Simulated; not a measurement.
# F6KYCs2, a composed functional: a self-consistent calculation at fixed positions

Program: an electronic-structure code (development build), plane waves with its own PAW datasets. The cell is strained, with displaced atoms. It was generated, and needn't be a real material.

## Input

Lengths are in Å, energies in eV and positions fractional. Keys for the starting density, mixing and convergence are left out.

```yaml
crystal:
  lattice:
    - [-0.048131, 4.943146, 4.782168]
    - [4.917186, -0.0622, 4.796237]
    - [4.887047, 4.927076, -0.032061]
  atoms:
    - { symbol: F, position: [0.768199, 0.212526, 0.222458] }
    - { symbol: F, position: [0.209319, 0.773709, 0.244385] }
    - { symbol: F, position: [0.254526, 0.773123, 0.760327] }
    - { symbol: F, position: [0.787899, 0.207794, 0.772807] }
    - { symbol: F, position: [0.227973, 0.219342, 0.775939] }
    - { symbol: F, position: [0.775241, 0.77521, 0.233462] }
    - { symbol: K, position: [0.476907, 0.512076, 0.482411] }
    - { symbol: "Y", position: [0.997589, 0.033009, 0.955455] }
    - { symbol: Cs, position: [0.230199, 0.263526, 0.254326] }
    - { symbol: Cs, position: [0.742343, 0.746436, 0.736672] }
kpoints:
  mp_grid: { grid: [2, 2, 2], shift: [0, 0, 0] }
magnetization:
  spin_polarized: false
scf:
  occupations: { method: fermi_dirac }
hamiltonian:
  pseudopotentials: { kind: paw }
  xc: { exchange: pbesol, correlation: pbesol, exx: { coeff: 0.307 } }
basis:
  ecutwfc: 420
```

## Result

The hybrid ran on the mesh above. Its free energy and density were then corrected to a 3×3×3 mesh, by adding the change that a PBEsol run showed between the two meshes.

- Free energy: -21416.9609 eV per cell, -2141.6961 eV per atom (its zero depends on the PAW datasets)
- Valence electrons: 80
- k-points at the start of the run: 8
- Spin: not polarised

Electrons near each atom are the smooth valence density's integral over a sphere (radii in Å: F 0.96, K 1.40, Y 1.40, Cs 1.40). The spheres may overlap, only waves up to 11 Å⁻¹ are summed, and the values aren't ionic charges.

| Atom | Electrons |
|---|---|
| F 1 | 6.73 |
| F 2 | 6.71 |
| F 3 | 6.72 |
| F 4 | 6.79 |
| F 5 | 6.78 |
| F 6 | 6.72 |
| K 7 | 7.85 |
| Y 8 | 9.16 |
| Cs 9 | 6.67 |
| Cs 10 | 6.67 |

Long-wave Fourier components of the smooth valence density, as its integral over the cell times exp(-iG·r), in electrons:

| h k l | d, Å | Re | Im |
|---|---|---|---|
| 0 1 0 | 5.695 | 7.85 | -0.62 |
| 1 0 0 | 5.674 | 7.40 | -0.94 |
| 0 0 1 | 5.651 | 4.58 | 1.22 |
| 1 1 1 | 5.601 | 9.79 | -0.48 |
| 1 0 1 | 4.966 | 16.7 | 2.47 |
| 0 1 1 | 4.926 | 17.1 | -0.55 |
| 1 1 0 | 4.805 | 16.8 | -1.12 |
| 1 -1 0 | 3.525 | 9.00 | 5.10 |
| 1 1 2 | 3.470 | 7.93 | 3.60 |
| 0 1 -1 | 3.470 | 7.84 | -6.25 |
| 1 0 -1 | 3.446 | 7.67 | 1.09 |
| 2 1 1 | 3.437 | 8.14 | 3.32 |
| 1 2 1 | 3.433 | 9.17 | 0.40 |
| 1 -1 1 | 3.003 | -2.67 | 1.39 |

This state isn't known to be the ground state.
